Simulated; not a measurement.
# Tm2Ir4, PBE: a self-consistent calculation at fixed positions

Program: an electronic-structure code (development build), plane waves with its own PAW datasets. The cell matches entry 1523513 of the Crystallography Open Database, at 1.041 times its volume per atom.

## Input

Lengths are in Å, energies in eV and positions fractional. Keys for the starting density, mixing and convergence are left out.

```yaml
crystal:
  lattice:
    - [0.0, 3.789958, 3.789958]
    - [3.789958, 0.0, 3.789958]
    - [3.789958, 3.789958, 0.0]
  atoms:
    - { symbol: Tm, position: [0.0, 0.0, 0.0] }
    - { symbol: Tm, position: [0.25, 0.25, 0.25] }
    - { symbol: Ir, position: [0.625, 0.625, 0.625] }
    - { symbol: Ir, position: [0.125, 0.625, 0.625] }
    - { symbol: Ir, position: [0.625, 0.625, 0.125] }
    - { symbol: Ir, position: [0.625, 0.125, 0.625] }
kpoints:
  mp_grid: { grid: [4, 4, 4], shift: [0.0, 0.0, 0.0] }
magnetization:
  spin_polarized: false
scf:
  occupations: { method: fermi_dirac }
  lower_state_search: "off"
hamiltonian:
  pseudopotentials: { kind: paw }
  xc: pbe
basis:
  ecutwfc: 420
```

## Result

- Free energy: -73567.9903 eV per cell, -12261.3317 eV per atom (its zero depends on the PAW datasets)
- Energy extrapolated to zero smearing: -73567.5509 eV per cell
- Valence electrons: 114
- k-points at the start of the run: 8
- Spin: not polarised

Electrons near each atom are the smooth valence density's integral over a sphere (radii in Å: Tm 1.40, Ir 1.40). The spheres may overlap, only waves up to 11 Å⁻¹ are summed, and the values aren't ionic charges.

| Atom | Electrons |
|---|---|
| Tm 1 | 20.94 |
| Tm 2 | 20.94 |
| Ir 3 | 16.12 |
| Ir 4 | 16.12 |
| Ir 5 | 16.12 |
| Ir 6 | 16.12 |

Long-wave Fourier components of the smooth valence density, as its integral over the cell times exp(-iG·r), in electrons:

| h k l | d, Å | Re | Im |
|---|---|---|---|
| 0 0 1 | 4.376 | 0.29 | -0.29 |
| 0 1 0 | 4.376 | 0.29 | -0.29 |
| 1 0 0 | 4.376 | 0.29 | -0.29 |
| 1 1 1 | 4.376 | 0.29 | 0.29 |
| 0 1 -1 | 2.680 | 29.2 | 0.00 |
| 1 0 -1 | 2.680 | 29.2 | 0.00 |
| 1 1 2 | 2.680 | 29.2 | 0.00 |
| 1 2 1 | 2.680 | 29.2 | 0.00 |
| 1 -1 0 | 2.680 | 29.2 | 0.00 |
| 2 1 1 | 2.680 | 29.2 | 0.00 |
| 1 1 -1 | 2.285 | 23.1 | -23.1 |
| 1 2 0 | 2.285 | 23.1 | 23.1 |
| 2 1 0 | 2.285 | 23.1 | 23.1 |
| 2 2 1 | 2.285 | 23.1 | -23.1 |

This state isn't known to be the ground state.
